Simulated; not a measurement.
# SeRb2Br6, r2SCAN: a self-consistent calculation at fixed positions

Program: an electronic-structure code (development build), plane waves with its own PAW datasets. The cell is a known structure type with other elements put in, at an estimated volume. It was generated, and needn't be a real material.

## Input

Lengths are in Å, energies in eV and positions fractional. Keys for the starting density, mixing and convergence are left out.

```yaml
crystal:
  lattice:
    - [0.0, 5.162199, 5.162199]
    - [5.162199, 0.0, 5.162199]
    - [5.162199, 5.162199, 0.0]
  atoms:
    - { symbol: Se, position: [0.0, 0.0, 0.0] }
    - { symbol: Rb, position: [0.25, 0.25, 0.25] }
    - { symbol: Rb, position: [0.75, 0.75, 0.75] }
    - { symbol: Br, position: [0.76, 0.24, 0.24] }
    - { symbol: Br, position: [0.24, 0.76, 0.24] }
    - { symbol: Br, position: [0.24, 0.76, 0.76] }
    - { symbol: Br, position: [0.76, 0.24, 0.76] }
    - { symbol: Br, position: [0.24, 0.24, 0.76] }
    - { symbol: Br, position: [0.76, 0.76, 0.24] }
kpoints:
  mp_grid: { grid: [3, 3, 3], shift: [0.0, 0.0, 0.0] }
magnetization:
  spin_polarized: false
scf:
  occupations: { method: fermi_dirac }
  lower_state_search: "off"
hamiltonian:
  pseudopotentials: { kind: paw }
  xc: r2scan
basis:
  ecutwfc: 500
```

## Result

- Free energy: -28800.3176 eV per cell, -3200.0353 eV per atom (its zero depends on the PAW datasets)
- Energy extrapolated to zero smearing: -28800.3176 eV per cell
- Valence electrons: 76
- k-points at the start of the run: 4
- Spin: not polarised

Electrons near each atom are the smooth valence density's integral over a sphere (radii in Å: Se 1.40, Rb 1.40, Br 1.40). The spheres may overlap, only waves up to 11 Å⁻¹ are summed, and the values aren't ionic charges.

| Atom | Electrons |
|---|---|
| Se 1 | 15.01 |
| Rb 2 | 7.44 |
| Rb 3 | 7.44 |
| Br 4 | 6.12 |
| Br 5 | 6.12 |
| Br 6 | 6.12 |
| Br 7 | 6.12 |
| Br 8 | 6.12 |
| Br 9 | 6.12 |

Long-wave Fourier components of the smooth valence density, as its integral over the cell times exp(-iG·r), in electrons:

| h k l | d, Å | Re | Im |
|---|---|---|---|
| 0 0 1 | 5.961 | 16.2 | 0.00 |
| 0 1 0 | 5.961 | 16.2 | 0.00 |
| 1 0 0 | 5.961 | 16.2 | 0.00 |
| 1 1 1 | 5.961 | 16.2 | 0.00 |
| 0 1 1 | 5.162 | 10.8 | 0.00 |
| 1 0 1 | 5.162 | 10.8 | 0.00 |
| 1 1 0 | 5.162 | 10.8 | 0.00 |
| 0 1 -1 | 3.650 | 14.4 | 0.00 |
| 1 0 -1 | 3.650 | 14.4 | 0.00 |
| 1 1 2 | 3.650 | 14.4 | 0.00 |
| 1 2 1 | 3.650 | 14.4 | 0.00 |
| 1 -1 0 | 3.650 | 14.4 | 0.00 |
| 2 1 1 | 3.650 | 14.4 | 0.00 |
| 0 1 2 | 3.113 | 10.5 | 0.00 |

This state isn't known to be the ground state.
